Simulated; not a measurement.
# NiAl15N16, r2SCAN: a self-consistent calculation at fixed positions

Program: an electronic-structure code (development build), plane waves with its own PAW datasets. The cell is a crystal's, with a point defect. It was generated, and needn't be a real material.

## Input

Lengths are in Å, energies in eV and positions fractional. Keys for the starting density, mixing and convergence are left out.

```yaml
crystal:
  lattice:
    - [-4.39211438, 4.39211438, 4.39211438]
    - [4.39211438, -4.39211438, 4.39211438]
    - [4.39211438, 4.39211438, -4.39211438]
  atoms:
    - { symbol: Ni, position: [0.0, 0.0, 0.0], spin: 2.0 }
    - { symbol: Al, position: [0.0, 0.25, 0.75] }
    - { symbol: Al, position: [0.0, 0.5, 0.5] }
    - { symbol: Al, position: [0.0, 0.75, 0.25] }
    - { symbol: Al, position: [0.25, 0.0, 0.75] }
    - { symbol: Al, position: [0.25, 0.25, 0.5] }
    - { symbol: Al, position: [0.25, 0.5, 0.25] }
    - { symbol: Al, position: [0.25, 0.75, 0.0] }
    - { symbol: Al, position: [0.5, 0.0, 0.5] }
    - { symbol: Al, position: [0.5, 0.25, 0.25] }
    - { symbol: Al, position: [0.5, 0.5, 0.0] }
    - { symbol: Al, position: [0.5, 0.75, 0.75] }
    - { symbol: Al, position: [0.75, 0.0, 0.25] }
    - { symbol: Al, position: [0.75, 0.25, 0.0] }
    - { symbol: Al, position: [0.75, 0.5, 0.75] }
    - { symbol: Al, position: [0.75, 0.75, 0.5] }
    - { symbol: "N", position: [0.25334464, 0.25334464, 0.25334464] }
    - { symbol: "N", position: [0.25, 0.5, 0.0] }
    - { symbol: "N", position: [0.25, 0.75, 0.75] }
    - { symbol: "N", position: [0.25, 0.0, 0.5] }
    - { symbol: "N", position: [0.5, 0.25, 0.0] }
    - { symbol: "N", position: [0.5, 0.5, 0.75] }
    - { symbol: "N", position: [0.5, 0.75, 0.5] }
    - { symbol: "N", position: [0.5, 0.0, 0.25] }
    - { symbol: "N", position: [0.75, 0.25, 0.75] }
    - { symbol: "N", position: [0.75, 0.5, 0.5] }
    - { symbol: "N", position: [0.75, 0.75, 0.25] }
    - { symbol: "N", position: [0.74665536, 0.0, 0.0] }
    - { symbol: "N", position: [0.0, 0.25, 0.5] }
    - { symbol: "N", position: [0.0, 0.5, 0.25] }
    - { symbol: "N", position: [0.0, 0.74665536, 0.0] }
    - { symbol: "N", position: [0.0, 0.0, 0.74665536] }
kpoints:
  mp_grid: { grid: [3, 3, 3], shift: [0.5, 0.5, 0.5] }
magnetization:
  spin_polarized: true
scf:
  occupations: { method: fermi_dirac, width: 0.0115 }
hamiltonian:
  pseudopotentials: { kind: paw }
  xc: r2scan
basis:
  ecutwfc: 500
total_charge: -1
```

## Result

- Free energy: -20145.9200 eV per cell, -629.5600 eV per atom (its zero depends on the PAW datasets)
- Energy extrapolated to zero smearing: -20145.9200 eV per cell
- Valence electrons: 144
- k-points at the start of the run: 14 (the crystal's symmetry wasn't imposed)
- Spin: collinear
- Total spin moment of the cell: about 2.0 μB

Electrons near each atom are the smooth valence density's integral over a sphere (radii in Å: Ni 1.38, Al 1.40, N 1.02). The spheres may overlap, only waves up to 11 Å⁻¹ are summed, and the values aren't ionic charges. The spin moments are the program's own, from other spheres that don't overlap.

| Atom | Electrons | Spin moment, μB |
|---|---|---|
| Ni 1 | 18.31 | 1.43 |
| Al 2 | 3.42 | 0.00 |
| Al 3 | 3.40 | 0.00 |
| Al 4 | 3.42 | 0.00 |
| Al 5 | 3.42 | 0.00 |
| Al 6 | 3.42 | 0.00 |
| Al 7 | 3.42 | 0.00 |
| Al 8 | 3.42 | 0.00 |
| Al 9 | 3.40 | 0.00 |
| Al 10 | 3.42 | 0.00 |
| Al 11 | 3.40 | 0.00 |
| Al 12 | 3.42 | 0.00 |
| Al 13 | 3.42 | 0.00 |
| Al 14 | 3.42 | 0.00 |
| Al 15 | 3.42 | 0.00 |
| Al 16 | 3.42 | 0.00 |
| N 17 | 5.17 | 0.07 |
| N 18 | 5.21 | 0.01 |
| N 19 | 5.21 | 0.01 |
| N 20 | 5.21 | 0.00 |
| N 21 | 5.21 | 0.01 |
| N 22 | 5.21 | 0.00 |
| N 23 | 5.21 | 0.01 |
| N 24 | 5.21 | 0.00 |
| N 25 | 5.21 | 0.01 |
| N 26 | 5.21 | 0.01 |
| N 27 | 5.21 | 0.00 |
| N 28 | 5.17 | 0.07 |
| N 29 | 5.21 | 0.00 |
| N 30 | 5.21 | 0.00 |
| N 31 | 5.17 | 0.07 |
| N 32 | 5.18 | 0.04 |

Long-wave Fourier components of the smooth valence density, as its integral over the cell times exp(-iG·r), in electrons:

| h k l | d, Å | Re | Im |
|---|---|---|---|
| 0 0 1 | 6.211 | 14.5 | -0.03 |
| 0 1 0 | 6.211 | 14.5 | 0.00 |
| 0 1 -1 | 6.211 | 14.5 | 0.03 |
| 1 0 0 | 6.211 | 14.5 | 0.00 |
| 1 0 -1 | 6.211 | 14.5 | 0.03 |
| 1 -1 0 | 6.211 | 14.5 | 0.00 |
| 1 1 -1 | 4.392 | 13.8 | 0.02 |
| 1 -1 1 | 4.392 | 13.8 | -0.02 |
| 1 -1 -1 | 4.392 | 13.8 | 0.02 |
| 0 1 1 | 3.586 | 13.5 | 0.21 |
| 0 1 -2 | 3.586 | 13.5 | 0.27 |
| 0 2 -1 | 3.586 | 13.5 | -0.21 |
| 1 0 1 | 3.586 | 13.5 | 0.21 |
| 1 0 -2 | 3.586 | 13.5 | 0.27 |

This state isn't known to be the ground state.
